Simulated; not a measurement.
# KAg2PS4, PBEsol: a self-consistent calculation at fixed positions

Program: an electronic-structure code (development build), plane waves with its own PAW datasets. The cell is a known structure type with other elements put in, at an estimated volume, with no exact symmetry. It was generated, and needn't be a real material.

## Input

Lengths are in Å, energies in eV and positions fractional. Keys for the starting density, mixing and convergence are left out.

```yaml
crystal:
  lattice:
    - [-3.03362707, 2.95865039, 3.8507429]
    - [3.1354966, -3.36256912, 4.26228728]
    - [3.14958294, 3.47852499, -4.17939875]
  atoms:
    - { symbol: K, position: [0.511172, 0.498685, 0.022879] }
    - { symbol: Ag, position: [0.732355, 0.26035, 0.496726] }
    - { symbol: Ag, position: [0.239366, 0.762322, 0.504858] }
    - { symbol: P, position: [0.023164, 0.029171, 0.015643] }
    - { symbol: S, position: [0.310824, 0.307782, 0.352274] }
    - { symbol: S, position: [0.678333, 0.040326, 0.025811] }
    - { symbol: S, position: [0.951381, 0.945906, 0.625704] }
    - { symbol: S, position: [0.030119, 0.676522, 0.97841] }
kpoints:
  mp_grid: { grid: [4, 4, 4], shift: [0.0, 0.0, 0.0] }
magnetization:
  spin_polarized: false
scf:
  occupations: { method: fermi_dirac }
  lower_state_search: "off"
hamiltonian:
  pseudopotentials: { kind: paw }
  xc: pbesol
basis:
  ecutwfc: 420
```

## Result

- Free energy: -20842.1951 eV per cell, -2605.2744 eV per atom (its zero depends on the PAW datasets)
- Energy extrapolated to zero smearing: -20842.1950 eV per cell
- Valence electrons: 76
- k-points at the start of the run: 36
- Spin: not polarised

Electrons near each atom are the smooth valence density's integral over a sphere (radii in Å: K 1.40, Ag 1.40, P 1.39, S 1.32). The spheres may overlap, only waves up to 11 Å⁻¹ are summed, and the values aren't ionic charges.

| Atom | Electrons |
|---|---|
| K 1 | 7.88 |
| Ag 2 | 18.25 |
| Ag 3 | 18.13 |
| P 4 | 6.13 |
| S 5 | 5.96 |
| S 6 | 5.60 |
| S 7 | 5.58 |
| S 8 | 5.48 |

Long-wave Fourier components of the smooth valence density, as the integral over the cell of the density times exp(-iG·r), in electrons:

| h k l | d, Å | Re | Im |
|---|---|---|---|
| 0 1 -1 | 5.289 | 2.59 | -0.35 |
| 0 1 0 | 5.028 | 1.47 | -0.43 |
| 1 0 -1 | 4.891 | 0.08 | -1.25 |
| 1 0 0 | 4.790 | 0.58 | 0.35 |
| 0 0 1 | 4.574 | -18.8 | -1.61 |
| 1 -1 0 | 4.402 | -18.0 | -5.69 |
| 1 1 -1 | 4.040 | -23.7 | -0.91 |
| 1 -1 1 | 3.205 | 26.5 | 2.57 |
| 1 -1 -1 | 3.140 | 24.9 | 5.15 |
| 0 2 -1 | 3.119 | 32.6 | -11.8 |
| 1 1 -2 | 3.108 | 32.0 | 10.6 |
| 1 1 0 | 2.953 | 30.3 | 7.76 |
| 2 0 -1 | 2.852 | 30.3 | -3.80 |
| 0 1 -2 | 2.800 | -4.99 | 4.88 |

This state isn't known to be the ground state.
